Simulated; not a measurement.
# Ni3Ce3Ga3, PBE: a self-consistent calculation at fixed positions

Program: an electronic-structure code (development build), plane waves with its own PAW datasets. The cell is a crystal's, with a point defect. It was generated, and needn't be a real material.

## Input

Lengths are in Å, energies in eV and positions fractional. Keys for the starting density, mixing and convergence are left out.

```yaml
crystal:
  lattice:
    - [3.824977, 6.761905, 0.070256]
    - [-3.871871, 6.788979, 0.041327]
    - [0.013477, 0.030013, 3.592953]
  atoms:
    - { symbol: Ni, position: [0.010859, 0.998978, 0.514014] }
    - { symbol: Ni, position: [0.336974, 0.339905, 0.978342] }
    - { symbol: Ni, position: [0.642304, 0.675368, 0.020579] }
    - { symbol: Ce, position: [0.259321, 0.729782, 0.053205] }
    - { symbol: Ga, position: [0.71815, 0.994772, 0.035013] }
    - { symbol: Ga, position: [0.005319, 0.267699, 0.987578] }
    - { symbol: Ga, position: [0.642084, 0.356037, 0.555871] }
    - { symbol: Ce, position: [0.396876, 0.995084, 0.526952] }
    - { symbol: Ce, position: [0.996699, 0.593198, 0.464094] }
kpoints:
  mp_grid: { grid: [3, 3, 5], shift: [0.0, 0.0, 0.0] }
magnetization:
  spin_polarized: false
scf:
  occupations: { method: fermi_dirac }
  lower_state_search: "off"
hamiltonian:
  pseudopotentials: { kind: paw }
  xc: pbe
basis:
  ecutwfc: 420
```

## Result

- Free energy: -48596.9235 eV per cell, -5399.6582 eV per atom (its zero depends on the PAW datasets)
- Energy extrapolated to zero smearing: -48596.6544 eV per cell
- Valence electrons: 129
- k-points at the start of the run: 23
- Spin: not polarised

Electrons near each atom are the smooth valence density's integral over a sphere (radii in Å: Ni 1.38, Ce 1.40, Ga 1.40). The spheres may overlap, only waves up to 11 Å⁻¹ are summed, and the values aren't ionic charges.

| Atom | Electrons |
|---|---|
| Ni 1 | 17.58 |
| Ni 2 | 17.43 |
| Ni 3 | 17.48 |
| Ce 4 | 9.57 |
| Ga 5 | 11.88 |
| Ga 6 | 11.92 |
| Ga 7 | 11.73 |
| Ce 8 | 9.44 |
| Ce 9 | 9.43 |

Long-wave Fourier components of the smooth valence density, as the integral over the cell of the density times exp(-iG·r), in electrons:

| h k l | d, Å | Re | Im |
|---|---|---|---|
| 1 1 0 | 6.775 | 3.79 | -1.58 |
| 0 1 0 | 6.713 | 3.84 | -4.58 |
| 1 0 0 | 6.672 | 0.96 | 2.78 |
| 1 2 0 | 3.907 | 22.9 | -1.23 |
| 2 1 0 | 3.883 | 23.1 | -2.83 |
| 1 -1 0 | 3.848 | 23.1 | 6.34 |
| 0 0 1 | 3.592 | 18.8 | 1.08 |
| 2 2 0 | 3.387 | -3.28 | -2.61 |
| 0 2 0 | 3.356 | -0.04 | 7.81 |
| 2 0 0 | 3.336 | 4.72 | -11.1 |
| 1 1 1 | 3.196 | -24.8 | 4.39 |
| 1 0 1 | 3.183 | -16.5 | -1.33 |
| 0 1 1 | 3.170 | -6.81 | -0.77 |
| 0 1 -1 | 3.165 | -24.3 | 1.46 |

This state isn't known to be the ground state. Spin polarisation was switched off, and a magnetic state may lie much lower.
